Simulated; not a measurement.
# Cu4Sc4O8, PBE +U: a self-consistent calculation at fixed positions

Program: an electronic-structure code (development build), plane waves with its own PAW datasets. The cell matches entry 4000156 of the Crystallography Open Database, at 1.034 times its volume per atom.

## Input

Lengths are in Å, energies in eV and positions fractional. Keys for the starting density, mixing and convergence are left out.

```yaml
crystal:
  lattice:
    - [6.50053347, 0.0, 0.0]
    - [-1.62513337, 2.81481835, 0.0]
    - [0.0, 0.0, 11.51202699]
  atoms:
    - { symbol: Cu, position: [0.16665, 0.6667, 0.25] }
    - { symbol: Cu, position: [0.66665, 0.6667, 0.25] }
    - { symbol: Cu, position: [0.3333, 0.3333, 0.75] }
    - { symbol: Cu, position: [0.8333, 0.3333, 0.75] }
    - { symbol: Sc, position: [0.0, 0.0, 0.5] }
    - { symbol: Sc, position: [0.5, 0.0, 0.5] }
    - { symbol: Sc, position: [0.0, 0.0, 0.0] }
    - { symbol: Sc, position: [0.5, 0.0, 0.0] }
    - { symbol: O, position: [0.16665, 0.6667, 0.08928] }
    - { symbol: O, position: [0.66665, 0.6667, 0.08928] }
    - { symbol: O, position: [0.3333, 0.3333, 0.58928] }
    - { symbol: O, position: [0.8333, 0.3333, 0.58928] }
    - { symbol: O, position: [0.16665, 0.6667, 0.41072] }
    - { symbol: O, position: [0.66665, 0.6667, 0.41072] }
    - { symbol: O, position: [0.33335, 0.3334, 0.91072] }
    - { symbol: O, position: [0.83335, 0.3334, 0.91072] }
kpoints:
  mp_grid: { grid: [3, 6, 2], shift: [0.0, 0.0, 0.0] }
magnetization:
  spin_polarized: true
scf:
  occupations: { method: fermi_dirac }
hamiltonian:
  pseudopotentials: { kind: paw }
  xc: pbe
  hubbard: { projectors: atomic, sites: [{ species: Cu, l: d, u_eff: 1.84 }] }
basis:
  ecutwfc: 420
```

## Result

- Free energy: -39600.7489 eV per cell, -2475.0468 eV per atom (its zero depends on the PAW datasets)
- Energy extrapolated to zero smearing: -39600.7489 eV per cell
- Valence electrons: 168
- k-points at the start of the run: 20
- Spin: collinear, with every site's spin moment under 0.01 μB

Electrons near each atom are the smooth valence density's integral over a sphere (radii in Å: Cu 1.40, Sc 1.40, O 0.95). The spheres may overlap, only waves up to 11 Å⁻¹ are summed, and the values aren't ionic charges.

| Atom | Electrons |
|---|---|
| Cu 1 | 18.92 |
| Cu 2 | 18.92 |
| Cu 3 | 18.92 |
| Cu 4 | 18.92 |
| Sc 5 | 9.87 |
| Sc 6 | 9.87 |
| Sc 7 | 9.87 |
| Sc 8 | 9.87 |
| O 9 | 5.75 |
| O 10 | 5.75 |
| O 11 | 5.75 |
| O 12 | 5.75 |
| O 13 | 5.75 |
| O 14 | 5.75 |
| O 15 | 5.75 |
| O 16 | 5.75 |

Long-wave Fourier components of the smooth valence density, as its integral over the cell times exp(-iG·r), in electrons:

| h k l | d, Å | Re | Im |
|---|---|---|---|
| 0 0 2 | 5.756 | -14.1 | 0.00 |
| 0 0 4 | 2.878 | 59.9 | 0.00 |
| 0 1 0 | 2.815 | -21.8 | 0.00 |
| 2 -1 0 | 2.815 | -21.8 | -0.01 |
| 2 0 0 | 2.815 | -21.8 | -0.01 |
| 0 1 1 | 2.734 | 63.7 | 0.00 |
| 0 1 -1 | 2.734 | -63.7 | 0.00 |
| 2 -1 1 | 2.734 | 63.7 | 0.02 |
| 2 -1 -1 | 2.734 | -63.7 | -0.02 |
| 2 0 1 | 2.734 | -63.7 | -0.02 |
| 2 0 -1 | 2.734 | 63.7 | 0.02 |
| 0 1 2 | 2.529 | 41.3 | 0.00 |
| 0 1 -2 | 2.529 | 41.3 | 0.01 |
| 2 -1 2 | 2.529 | 41.3 | 0.01 |

This state isn't known to be the ground state.
